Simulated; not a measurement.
# La2Be2As2O2, PBE: a self-consistent calculation at fixed positions

Program: an electronic-structure code (development build), plane waves with its own PAW datasets. The cell is a known structure type with other elements put in, then strained and with its atoms displaced. It was generated, and needn't be a real material.

## Input

Lengths are in Å, energies in eV and positions fractional. Keys for the starting density, mixing and convergence are left out.

```yaml
crystal:
  lattice:
    - [3.980824, 0.012702, 0.00127]
    - [0.012702, 3.949916, -0.082708]
    - [0.002824, -0.183916, 8.964301]
  atoms:
    - { symbol: La, position: [0.202078, 0.264843, 0.144183] }
    - { symbol: La, position: [0.760936, 0.774293, 0.874946] }
    - { symbol: Be, position: [0.754143, 0.283529, 0.516532] }
    - { symbol: Be, position: [0.213056, 0.772321, 0.50651] }
    - { symbol: As, position: [0.262508, 0.285793, 0.66391] }
    - { symbol: As, position: [0.785583, 0.710192, 0.335338] }
    - { symbol: O, position: [0.759774, 0.304426, 0.993215] }
    - { symbol: O, position: [0.269461, 0.673255, 0.994666] }
kpoints:
  mp_grid: { grid: [5, 5, 2], shift: [0.5, 0.0, 0.0] }
magnetization:
  spin_polarized: false
scf:
  occupations: { method: gaussian, width: 0.0891 }
  lower_state_search: "off"
hamiltonian:
  pseudopotentials: { kind: paw }
  xc: pbe
basis:
  ecutwfc: 420
```

## Result

- Free energy: -23540.9328 eV per cell, -2942.6166 eV per atom (its zero depends on the PAW datasets)
- Energy extrapolated to zero smearing: -23540.9328 eV per cell
- Valence electrons: 68
- k-points at the start of the run: 26
- Spin: not polarised

Electrons near each atom are the smooth valence density's integral over a sphere (radii in Å: La 1.40, Be 1.31, As 1.40, O 0.95). The spheres may overlap, only waves up to 11 Å⁻¹ are summed, and the values aren't ionic charges.

| Atom | Electrons |
|---|---|
| La 1 | 8.41 |
| La 2 | 8.46 |
| Be 3 | 1.67 |
| Be 4 | 1.68 |
| As 5 | 14.20 |
| As 6 | 14.20 |
| O 7 | 5.78 |
| O 8 | 5.77 |

Long-wave Fourier components of the smooth valence density, as its integral over the cell times exp(-iG·r), in electrons:

| h k l | d, Å | Re | Im |
|---|---|---|---|
| 0 0 1 | 8.959 | 6.35 | -0.11 |
| 0 0 2 | 4.479 | -0.42 | 0.71 |
| 1 0 0 | 3.981 | 3.84 | 0.04 |
| 0 1 0 | 3.947 | -9.47 | -0.39 |
| 0 1 -1 | 3.669 | -12.1 | -0.83 |
| 1 0 1 | 3.639 | 11.2 | -3.13 |
| 1 0 -1 | 3.637 | -11.4 | 4.75 |
| 0 1 1 | 3.558 | 10.1 | 1.28 |
| 0 1 -2 | 3.024 | 24.1 | 0.14 |
| 0 0 3 | 2.986 | 21.7 | 2.62 |
| 1 0 2 | 2.977 | -26.4 | 2.72 |
| 1 0 -2 | 2.974 | 24.1 | -0.83 |
| 0 1 2 | 2.902 | -25.7 | 1.09 |
| 1 1 0 | 2.812 | -17.0 | 2.45 |

This state isn't known to be the ground state.
